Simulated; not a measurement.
# Np2Ir4, PBE: a self-consistent calculation at fixed positions

Program: an electronic-structure code (development build), plane waves with its own PAW datasets. The cell matches entry 1523574 of the Crystallography Open Database, at 1.007 times its volume per atom.

## Input

Lengths are in Å, energies in eV and positions fractional. Keys for the starting density, mixing and convergence are left out.

```yaml
crystal:
  lattice:
    - [0.0, 3.75001, 3.75001]
    - [3.75001, 0.0, 3.75001]
    - [3.75001, 3.75001, 0.0]
  atoms:
    - { symbol: Np, position: [0.0, 0.0, 0.0] }
    - { symbol: Np, position: [0.25, 0.25, 0.25] }
    - { symbol: Ir, position: [0.625, 0.625, 0.625] }
    - { symbol: Ir, position: [0.125, 0.625, 0.625] }
    - { symbol: Ir, position: [0.625, 0.625, 0.125] }
    - { symbol: Ir, position: [0.625, 0.125, 0.625] }
kpoints:
  mp_grid: { grid: [4, 4, 4], shift: [0.0, 0.0, 0.0] }
magnetization:
  spin_polarized: false
scf:
  occupations: { method: fermi_dirac }
  lower_state_search: "off"
hamiltonian:
  pseudopotentials: { kind: paw }
  xc: pbe
basis:
  ecutwfc: 420
```

## Result

- Free energy: -76872.4377 eV per cell, -12812.0729 eV per atom (its zero depends on the PAW datasets)
- Energy extrapolated to zero smearing: -76872.1488 eV per cell
- Valence electrons: 98
- k-points at the start of the run: 8
- Spin: not polarised

Electrons near each atom are the smooth valence density's integral over a sphere (radii in Å: Np 1.40, Ir 1.40). The spheres may overlap, only waves up to 11 Å⁻¹ are summed, and the values aren't ionic charges.

| Atom | Electrons |
|---|---|
| Np 1 | 12.16 |
| Np 2 | 12.16 |
| Ir 3 | 16.23 |
| Ir 4 | 16.23 |
| Ir 5 | 16.23 |
| Ir 6 | 16.23 |

Long-wave Fourier components of the smooth valence density, as the integral over the cell of the density times exp(-iG·r), in electrons:

| h k l | d, Å | Re | Im |
|---|---|---|---|
| 0 1 0 | 4.330 | -8.62 | 8.62 |
| 1 0 0 | 4.330 | -8.62 | 8.62 |
| 1 1 1 | 4.330 | -8.62 | -8.62 |
| 0 0 1 | 4.330 | -8.62 | 8.62 |
| 1 -1 0 | 2.652 | 10.4 | 0.00 |
| 1 2 1 | 2.652 | 10.4 | 0.00 |
| 2 1 1 | 2.652 | 10.4 | 0.00 |
| 0 1 -1 | 2.652 | 10.4 | 0.00 |
| 1 0 -1 | 2.652 | 10.4 | 0.00 |
| 1 1 2 | 2.652 | 10.4 | 0.00 |
| 1 2 0 | 2.261 | 13.7 | 13.7 |
| 1 -1 1 | 2.261 | 13.7 | -13.7 |
| 1 -1 -1 | 2.261 | 13.7 | 13.7 |
| 2 1 0 | 2.261 | 13.7 | 13.7 |

This state isn't known to be the ground state.
